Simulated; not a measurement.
# BeSr, RPBE: a self-consistent calculation at fixed positions

Program: an electronic-structure code (development build), plane waves with its own PAW datasets. The cell is a known structure type with other elements put in, at an estimated volume. It was generated, and needn't be a real material.

## Input

Lengths are in Å, energies in eV and positions fractional. Keys for the starting density, mixing and convergence are left out.

```yaml
crystal:
  lattice:
    - [3.434118, 0.0, 0.0]
    - [0.0, 3.434118, 0.0]
    - [0.0, 0.0, 3.434118]
  atoms:
    - { symbol: Be, position: [0.0, 0.0, 0.0] }
    - { symbol: Sr, position: [0.5, 0.5, 0.5] }
kpoints:
  mp_grid: { grid: [5, 5, 5], shift: [0.0, 0.0, 0.0] }
magnetization:
  spin_polarized: false
scf:
  occupations: { method: cold, width: 0.0452 }
  lower_state_search: "off"
hamiltonian:
  pseudopotentials: { kind: paw }
  xc: rpbe
basis:
  ecutwfc: 420
```

## Result

- Free energy: -3643.1097 eV per cell, -1821.5549 eV per atom (its zero depends on the PAW datasets)
- Energy extrapolated to zero smearing: -3643.1097 eV per cell
- Valence electrons: 12
- k-points at the start of the run: 10
- Spin: not polarised

Electrons near each atom are the smooth valence density's integral over a sphere (radii in Å: Be 1.31, Sr 1.40). The spheres may overlap, only waves up to 11 Å⁻¹ are summed, and the values aren't ionic charges.

| Atom | Electrons |
|---|---|
| Be 1 | 1.60 |
| Sr 2 | 8.23 |

Long-wave Fourier components of the smooth valence density, as its integral over the cell times exp(-iG·r), in electrons:

| h k l | d, Å | Re | Im |
|---|---|---|---|
| 0 0 1 | 3.434 | -4.57 | 0.00 |
| 0 1 0 | 3.434 | -4.57 | 0.00 |
| 1 0 0 | 3.434 | -4.57 | 0.00 |
| 0 1 1 | 2.428 | 3.63 | 0.00 |
| 0 1 -1 | 2.428 | 3.63 | 0.00 |
| 1 0 1 | 2.428 | 3.63 | 0.00 |
| 1 0 -1 | 2.428 | 3.63 | 0.00 |
| 1 1 0 | 2.428 | 3.63 | 0.00 |
| 1 -1 0 | 2.428 | 3.63 | 0.00 |
| 1 1 1 | 1.983 | -2.37 | 0.00 |
| 1 1 -1 | 1.983 | -2.37 | 0.00 |
| 1 -1 1 | 1.983 | -2.37 | 0.00 |
| 1 -1 -1 | 1.983 | -2.37 | 0.00 |
| 0 0 2 | 1.717 | 1.39 | 0.00 |

This state isn't known to be the ground state.
